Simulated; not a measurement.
# Zr2S4, CAM-B3LYP: a self-consistent calculation at fixed positions

Program: an electronic-structure code (development build), plane waves with its own PAW datasets. The cell is a known structure type with other elements put in, then strained and with its atoms displaced. It was generated, and needn't be a real material.

## Input

Lengths are in Å, energies in eV and positions fractional. Keys for the starting density, mixing and convergence are left out.

```yaml
crystal:
  lattice:
    - [-0.110533, 3.725522, 3.694284]
    - [3.747095, -0.036898, 3.620649]
    - [3.754781, 3.659573, -0.044584]
  atoms:
    - { symbol: Zr, position: [0.976149, 0.002716, 0.010697] }
    - { symbol: Zr, position: [0.227025, 0.285689, 0.289232] }
    - { symbol: S, position: [0.653611, 0.584108, 0.648722] }
    - { symbol: S, position: [0.147985, 0.657961, 0.60699] }
    - { symbol: S, position: [0.630625, 0.67602, 0.108167] }
    - { symbol: S, position: [0.643606, 0.102772, 0.63275] }
kpoints:
  mp_grid: { grid: [2, 3, 3], shift: [0, 0, 0] }
magnetization:
  spin_polarized: false
scf:
  occupations: { method: fermi_dirac }
hamiltonian:
  pseudopotentials: { kind: paw }
  xc: cam_b3lyp
basis:
  ecutwfc: 420
```

## Result

The hybrid ran on the mesh above. Its free energy and density were then corrected to a 4×4×4 mesh, by adding the change that a BLYP run showed between the two meshes.

- Free energy: -12020.0972 eV per cell, -2003.3495 eV per atom (its zero depends on the PAW datasets)
- Valence electrons: 48
- k-points at the start of the run: 10
- Spin: not polarised

Electrons near each atom are the smooth valence density's integral over a sphere (radii in Å: Zr 1.40, S 1.32). The spheres may overlap, only waves up to 11 Å⁻¹ are summed, and the values aren't ionic charges.

| Atom | Electrons |
|---|---|
| Zr 1 | 9.87 |
| Zr 2 | 9.85 |
| S 3 | 5.37 |
| S 4 | 5.36 |
| S 5 | 5.38 |
| S 6 | 5.38 |

Long-wave Fourier components of the smooth valence density, as its integral over the cell times exp(-iG·r), in electrons:

| h k l | d, Å | Re | Im |
|---|---|---|---|
| 1 0 0 | 4.404 | 4.21 | -0.68 |
| 0 0 1 | 4.302 | 0.97 | -2.24 |
| 0 1 0 | 4.290 | 2.03 | -1.47 |
| 1 1 1 | 4.236 | 3.98 | 4.01 |
| 0 1 1 | 3.804 | 1.35 | 2.67 |
| 1 0 1 | 3.710 | -1.84 | 1.64 |
| 1 1 0 | 3.678 | 0.13 | 1.59 |
| 1 -1 0 | 2.693 | 9.42 | 2.79 |
| 1 0 -1 | 2.687 | 9.64 | 3.79 |
| 2 1 1 | 2.622 | 9.72 | 0.71 |
| 1 1 2 | 2.620 | 9.04 | -2.27 |
| 1 2 1 | 2.604 | 8.42 | -4.87 |
| 0 1 -1 | 2.603 | 9.35 | 1.06 |
| 1 -1 -1 | 2.321 | 3.48 | 6.50 |

This state isn't known to be the ground state.
